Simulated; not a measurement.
# AlS8Mo4, a composed functional: a self-consistent calculation at fixed positions

Program: an electronic-structure code (development build), plane waves with its own PAW datasets. The cell is strained, with displaced atoms. It was generated, and needn't be a real material.

## Input

Lengths are in Å, energies in eV and positions fractional. Keys for the starting density, mixing and convergence are left out.

```yaml
crystal:
  lattice:
    - [-0.195101, 4.593021, 4.694921]
    - [4.67311, -0.108101, 4.60792]
    - [4.766374, 4.599285, -0.201365]
  atoms:
    - { symbol: Al, position: [0.992138, 0.01394, 0.003904] }
    - { symbol: S, position: [0.63418, 0.628625, 0.6171] }
    - { symbol: S, position: [0.090882, 0.631081, 0.631403] }
    - { symbol: S, position: [0.614385, 0.630101, 0.115829] }
    - { symbol: S, position: [0.612374, 0.121198, 0.631268] }
    - { symbol: S, position: [0.137484, 0.122231, 0.135598] }
    - { symbol: S, position: [0.603627, 0.133089, 0.121854] }
    - { symbol: S, position: [0.109288, 0.134941, 0.612039] }
    - { symbol: S, position: [0.137783, 0.628756, 0.107581] }
    - { symbol: Mo, position: [0.405429, 0.399171, 0.42399] }
    - { symbol: Mo, position: [0.810435, 0.420655, 0.403872] }
    - { symbol: Mo, position: [0.392358, 0.391827, 0.801019] }
    - { symbol: Mo, position: [0.427201, 0.821819, 0.357965] }
kpoints:
  mp_grid: { grid: [3, 4, 3], shift: [0.5, 0.0, 0.5] }
magnetization:
  spin_polarized: false
scf:
  occupations: { method: cold, width: 0.0751 }
  lower_state_search: "off"
hamiltonian:
  pseudopotentials: { kind: paw }
  xc: { exchange: { pbe: 0.26, slater: 0.74 }, correlation: pbe }
basis:
  ecutwfc: 420
```

## Result

- Free energy: -26794.0222 eV per cell, -2061.0786 eV per atom (its zero depends on the PAW datasets)
- Energy extrapolated to zero smearing: -26794.0199 eV per cell
- Valence electrons: 107
- k-points at the start of the run: 19
- Spin: not polarised

Electrons near each atom are the smooth valence density's integral over a sphere (radii in Å: Al 1.40, S 1.32, Mo 1.40). The spheres may overlap, only waves up to 11 Å⁻¹ are summed, and the values aren't ionic charges.

| Atom | Electrons |
|---|---|
| Al 1 | 3.18 |
| S 2 | 6.11 |
| S 3 | 5.58 |
| S 4 | 5.97 |
| S 5 | 6.17 |
| S 6 | 5.59 |
| S 7 | 5.57 |
| S 8 | 5.48 |
| S 9 | 5.46 |
| Mo 10 | 13.73 |
| Mo 11 | 13.48 |
| Mo 12 | 13.43 |
| Mo 13 | 13.46 |

Long-wave Fourier components of the smooth valence density, as its integral over the cell times exp(-iG·r), in electrons:

| h k l | d, Å | Re | Im |
|---|---|---|---|
| 0 0 1 | 5.583 | -21.4 | -9.66 |
| 1 0 0 | 5.571 | -23.1 | -8.12 |
| 0 1 0 | 5.445 | -21.3 | -9.05 |
| 1 1 1 | 5.279 | -23.0 | 10.1 |
| 0 1 1 | 4.810 | 18.8 | -0.64 |
| 1 1 0 | 4.745 | 7.53 | -1.01 |
| 1 0 1 | 4.648 | 12.2 | -0.76 |
| 1 0 -1 | 3.485 | 2.94 | -4.66 |
| 1 -1 0 | 3.381 | 4.73 | -1.44 |
| 0 1 -1 | 3.363 | 2.24 | 3.90 |
| 1 1 2 | 3.305 | 6.13 | 1.68 |
| 1 2 1 | 3.280 | 3.53 | 1.74 |
| 2 1 1 | 3.279 | 3.94 | 3.28 |
| 1 -1 -1 | 2.949 | 3.00 | -9.60 |

This state isn't known to be the ground state.
